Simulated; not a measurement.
# Cd4Tl4Zr4, r2SCAN: a self-consistent calculation at fixed positions

Program: an electronic-structure code (development build), plane waves with its own PAW datasets. The cell is a known structure type with other elements put in, at an estimated volume, with no exact symmetry. It was generated, and needn't be a real material.

## Input

Lengths are in Å, energies in eV and positions fractional. Keys for the starting density, mixing and convergence are left out.

```yaml
crystal:
  lattice:
    - [8.27838458, 0.34144015, 0.00303197]
    - [0.2039794, 4.28888534, 0.03494397]
    - [0.00315747, 0.06090347, 8.42284698]
  atoms:
    - { symbol: Cd, position: [0.838448, 0.76056, 0.409699] }
    - { symbol: Cd, position: [0.653984, 0.240114, 0.914723] }
    - { symbol: Cd, position: [0.339014, 0.746668, 0.087993] }
    - { symbol: Cd, position: [0.158145, 0.255815, 0.589702] }
    - { symbol: Tl, position: [0.492708, 0.751658, 0.672319] }
    - { symbol: Tl, position: [0.004107, 0.256469, 0.166037] }
    - { symbol: Tl, position: [0.999982, 0.748536, 0.821872] }
    - { symbol: Tl, position: [0.496338, 0.246451, 0.325752] }
    - { symbol: Zr, position: [0.691556, 0.743065, 0.097463] }
    - { symbol: Zr, position: [0.803583, 0.220575, 0.589129] }
    - { symbol: Zr, position: [0.192286, 0.747582, 0.400692] }
    - { symbol: Zr, position: [0.304466, 0.234515, 0.896263] }
kpoints:
  mp_grid: { grid: [2, 4, 2], shift: [0.5, 0.0, 0.0] }
magnetization:
  spin_polarized: false
scf:
  occupations: { method: fermi_dirac }
  lower_state_search: "off"
hamiltonian:
  pseudopotentials: { kind: paw }
  xc: r2scan
basis:
  ecutwfc: 500
```

## Result

- Free energy: -95681.5073 eV per cell, -7973.4589 eV per atom (its zero depends on the PAW datasets)
- Energy extrapolated to zero smearing: -95681.3444 eV per cell
- Valence electrons: 180
- k-points at the start of the run: 8
- Spin: not polarised

Electrons near each atom are the smooth valence density's integral over a sphere (radii in Å: Cd 1.40, Tl 1.40, Zr 1.40). The spheres may overlap, only waves up to 11 Å⁻¹ are summed, and the values aren't ionic charges.

| Atom | Electrons |
|---|---|
| Cd 1 | 19.07 |
| Cd 2 | 19.02 |
| Cd 3 | 19.02 |
| Cd 4 | 19.04 |
| Tl 5 | 11.29 |
| Tl 6 | 11.29 |
| Tl 7 | 11.29 |
| Tl 8 | 11.30 |
| Zr 9 | 9.96 |
| Zr 10 | 9.96 |
| Zr 11 | 9.94 |
| Zr 12 | 9.96 |

Long-wave Fourier components of the smooth valence density, as its integral over the cell times exp(-iG·r), in electrons:

| h k l | d, Å | Re | Im |
|---|---|---|---|
| 0 0 1 | 8.422 | 0.08 | -0.21 |
| 1 0 0 | 8.253 | -0.55 | -1.35 |
| 1 0 -1 | 5.896 | -24.9 | -0.55 |
| 1 0 1 | 5.894 | -22.4 | -0.30 |
| 0 1 0 | 4.277 | 2.81 | 0.17 |
| 0 0 2 | 4.211 | 18.8 | -0.52 |
| 2 0 0 | 4.126 | -13.9 | -0.68 |
| 1 1 0 | 3.942 | -0.93 | 3.20 |
| 0 1 1 | 3.837 | 17.9 | 0.98 |
| 0 1 -1 | 3.790 | -19.7 | -1.73 |
| 1 0 -2 | 3.751 | 20.4 | 2.79 |
| 1 0 2 | 3.751 | -20.8 | 1.18 |
| 2 0 -1 | 3.706 | -16.7 | -2.49 |
| 2 0 1 | 3.705 | 18.7 | -0.19 |

This state isn't known to be the ground state.
